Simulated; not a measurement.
# Tm4Pb2Pd4, PBE: a self-consistent calculation at fixed positions

Program: an electronic-structure code (development build), plane waves with its own PAW datasets. The cell is strained, with displaced atoms. It was generated, and needn't be a real material.

## Input

Lengths are in Å, energies in eV and positions fractional. Keys for the starting density, mixing and convergence are left out.

```yaml
crystal:
  lattice:
    - [7.924485, -0.031617, 0.077595]
    - [-0.031617, 7.734454, -0.098488]
    - [0.036167, -0.045906, 3.578552]
  atoms:
    - { symbol: Tm, position: [0.158987, 0.6705, 0.491956] }
    - { symbol: Tm, position: [0.356383, 0.179924, 0.511838] }
    - { symbol: Tm, position: [0.822802, 0.341439, 0.52727] }
    - { symbol: Tm, position: [0.662783, 0.815352, 0.501359] }
    - { symbol: Pb, position: [0.014649, 0.016426, 0.992904] }
    - { symbol: Pb, position: [0.502694, 0.503134, 0.02249] }
    - { symbol: Pd, position: [0.368952, 0.853455, 0.038774] }
    - { symbol: Pd, position: [0.13431, 0.39471, 0.984856] }
    - { symbol: Pd, position: [0.61887, 0.164652, 0.975671] }
    - { symbol: Pd, position: [0.854925, 0.610866, 0.998375] }
kpoints:
  mp_grid: { grid: [3, 3, 5], shift: [0.0, 0.0, 0.5] }
magnetization:
  spin_polarized: false
scf:
  occupations: { method: fermi_dirac }
  lower_state_search: "off"
hamiltonian:
  pseudopotentials: { kind: paw }
  xc: pbe
basis:
  ecutwfc: 420
```

## Result

- Free energy: -103356.2104 eV per cell, -10335.6210 eV per atom (its zero depends on the PAW datasets)
- Energy extrapolated to zero smearing: -103355.4201 eV per cell
- Valence electrons: 192
- k-points at the start of the run: 23
- Spin: not polarised

Electrons near each atom are the smooth valence density's integral over a sphere (radii in Å: Tm 1.40, Pb 1.40, Pd 1.40). The spheres may overlap, only waves up to 11 Å⁻¹ are summed, and the values aren't ionic charges.

| Atom | Electrons |
|---|---|
| Tm 1 | 20.98 |
| Tm 2 | 20.95 |
| Tm 3 | 21.03 |
| Tm 4 | 20.92 |
| Pb 5 | 12.02 |
| Pb 6 | 12.19 |
| Pd 7 | 17.34 |
| Pd 8 | 17.37 |
| Pd 9 | 17.43 |
| Pd 10 | 17.44 |

Long-wave Fourier components of the smooth valence density, as its integral over the cell times exp(-iG·r), in electrons:

| h k l | d, Å | Re | Im |
|---|---|---|---|
| 1 0 0 | 7.923 | -5.73 | 1.55 |
| 0 1 0 | 7.732 | -11.7 | -0.58 |
| 1 -1 0 | 5.555 | -28.0 | -8.16 |
| 1 1 0 | 5.513 | -21.8 | -1.07 |
| 2 0 0 | 3.962 | -17.1 | -3.03 |
| 0 2 0 | 3.866 | -26.4 | -0.73 |
| 0 0 1 | 3.577 | 0.98 | 2.88 |
| 2 -1 0 | 3.537 | -8.60 | 6.20 |
| 2 1 0 | 3.515 | 24.1 | -2.97 |
| 1 -2 0 | 3.485 | 25.7 | -2.51 |
| 1 2 0 | 3.464 | 4.23 | -3.01 |
| 1 0 1 | 3.285 | -3.72 | 0.55 |
| 0 1 -1 | 3.279 | -11.4 | -1.39 |
| 1 0 -1 | 3.236 | 6.38 | -5.39 |

This state isn't known to be the ground state.
